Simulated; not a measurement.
# ErNiSb, PBE: a self-consistent calculation at fixed positions

Program: an electronic-structure code (development build), plane waves with its own PAW datasets. The cell is strained, with displaced atoms. It was generated, and needn't be a real material.

## Input

Lengths are in Å, energies in eV and positions fractional. Keys for the starting density, mixing and convergence are left out.

```yaml
crystal:
  lattice:
    - [0.06736, 3.174683, 3.156913]
    - [3.207013, 0.052053, 3.17222]
    - [3.257957, 3.240933, 0.00111]
  atoms:
    - { symbol: Er, position: [0.480167, 0.446983, 0.51622] }
    - { symbol: Ni, position: [0.311978, 0.169482, 0.324072] }
    - { symbol: Sb, position: [0.006759, 0.039528, 0.943425] }
kpoints:
  mp_grid: { grid: [5, 5, 5], shift: [0.5, 0.5, 0.5] }
magnetization:
  spin_polarized: false
scf:
  occupations: { method: fermi_dirac }
  lower_state_search: "off"
hamiltonian:
  pseudopotentials: { kind: paw }
  xc: pbe
basis:
  ecutwfc: 420
```

## Result

- Free energy: -24411.3658 eV per cell, -8137.1219 eV per atom (its zero depends on the PAW datasets)
- Energy extrapolated to zero smearing: -24411.0691 eV per cell
- Valence electrons: 55
- k-points at the start of the run: 63
- Spin: not polarised

Electrons near each atom are the smooth valence density's integral over a sphere (radii in Å: Er 1.40, Ni 1.38, Sb 1.40). The spheres may overlap, only waves up to 11 Å⁻¹ are summed, and the values aren't ionic charges.

| Atom | Electrons |
|---|---|
| Er 1 | 20.21 |
| Ni 2 | 17.92 |
| Sb 3 | 13.38 |

Long-wave Fourier components of the smooth valence density, as its integral over the cell times exp(-iG·r), in electrons:

| h k l | d, Å | Re | Im |
|---|---|---|---|
| 1 1 1 | 3.719 | 0.17 | 8.97 |
| 0 0 1 | 3.717 | -13.3 | -8.02 |
| 0 1 0 | 3.640 | 1.79 | -20.8 |
| 1 0 0 | 3.616 | -11.5 | -16.1 |
| 0 1 1 | 3.197 | 9.99 | 3.92 |
| 1 0 1 | 3.180 | 14.8 | 13.8 |
| 1 1 0 | 3.164 | 8.44 | 2.34 |
| 1 1 2 | 2.298 | 25.6 | -2.76 |
| 1 2 1 | 2.255 | 26.9 | 7.92 |
| 0 1 -1 | 2.248 | 22.4 | 10.6 |
| 1 0 -1 | 2.243 | 28.8 | 0.93 |
| 2 1 1 | 2.238 | 25.3 | -2.23 |
| 1 -1 0 | 2.214 | 24.7 | -9.88 |
| 1 2 2 | 1.947 | -5.86 | -14.2 |

This state isn't known to be the ground state.
